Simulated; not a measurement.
# LaBAl2Br2, r2SCAN: a self-consistent calculation at fixed positions

Program: an electronic-structure code (development build), plane waves with its own PAW datasets. The cell is a known structure type with other elements put in, at an estimated volume. It was generated, and needn't be a real material.

## Input

Lengths are in Å, energies in eV and positions fractional. Keys for the starting density, mixing and convergence are left out.

```yaml
crystal:
  lattice:
    - [4.692944, 0.0, 0.0]
    - [0.0, 4.692944, 0.0]
    - [0.0, 0.0, 6.309978]
  atoms:
    - { symbol: La, position: [0.0, 0.0, 0.5] }
    - { symbol: B, position: [0.0, 0.0, 0.0] }
    - { symbol: Al, position: [0.5, 0.5, 0.2537] }
    - { symbol: Al, position: [0.5, 0.5, 0.7463] }
    - { symbol: Br, position: [0.0, 0.5, 0.0] }
    - { symbol: Br, position: [0.5, 0.0, 0.0] }
kpoints:
  mp_grid: { grid: [4, 4, 3], shift: [0.0, 0.0, 0.0] }
magnetization:
  spin_polarized: false
scf:
  occupations: { method: fermi_dirac, width: 0.018 }
  lower_state_search: "off"
hamiltonian:
  pseudopotentials: { kind: paw }
  xc: r2scan
basis:
  ecutwfc: 500
```

## Result

- Free energy: -13083.2399 eV per cell, -2180.5400 eV per atom (its zero depends on the PAW datasets)
- Energy extrapolated to zero smearing: -13083.2340 eV per cell
- Valence electrons: 34
- k-points at the start of the run: 12
- Spin: not polarised

Electrons near each atom are the smooth valence density's integral over a sphere (radii in Å: La 1.40, B 1.15, Al 1.40, Br 1.40). The spheres may overlap, only waves up to 11 Å⁻¹ are summed, and the values aren't ionic charges.

| Atom | Electrons |
|---|---|
| La 1 | 8.07 |
| B 2 | 2.44 |
| Al 3 | 1.81 |
| Al 4 | 1.81 |
| Br 5 | 6.22 |
| Br 6 | 6.22 |

Long-wave Fourier components of the smooth valence density, as its integral over the cell times exp(-iG·r), in electrons:

| h k l | d, Å | Re | Im |
|---|---|---|---|
| 0 0 1 | 6.310 | 5.27 | 0.00 |
| 0 1 0 | 4.693 | 6.00 | 0.00 |
| 1 0 0 | 4.693 | 6.00 | 0.00 |
| 0 1 1 | 3.766 | -3.45 | 0.00 |
| 0 1 -1 | 3.766 | -3.45 | 0.00 |
| 1 0 1 | 3.766 | -3.45 | 0.00 |
| 1 0 -1 | 3.766 | -3.45 | 0.00 |
| 1 1 0 | 3.318 | 0.91 | 0.00 |
| 1 -1 0 | 3.318 | 0.91 | 0.00 |
| 0 0 2 | 3.155 | 10.7 | 0.00 |
| 1 1 1 | 2.937 | -7.99 | 0.00 |
| 1 1 -1 | 2.937 | -7.99 | 0.00 |
| 1 -1 1 | 2.937 | -7.99 | 0.00 |
| 1 -1 -1 | 2.937 | -7.99 | 0.00 |

This state isn't known to be the ground state.
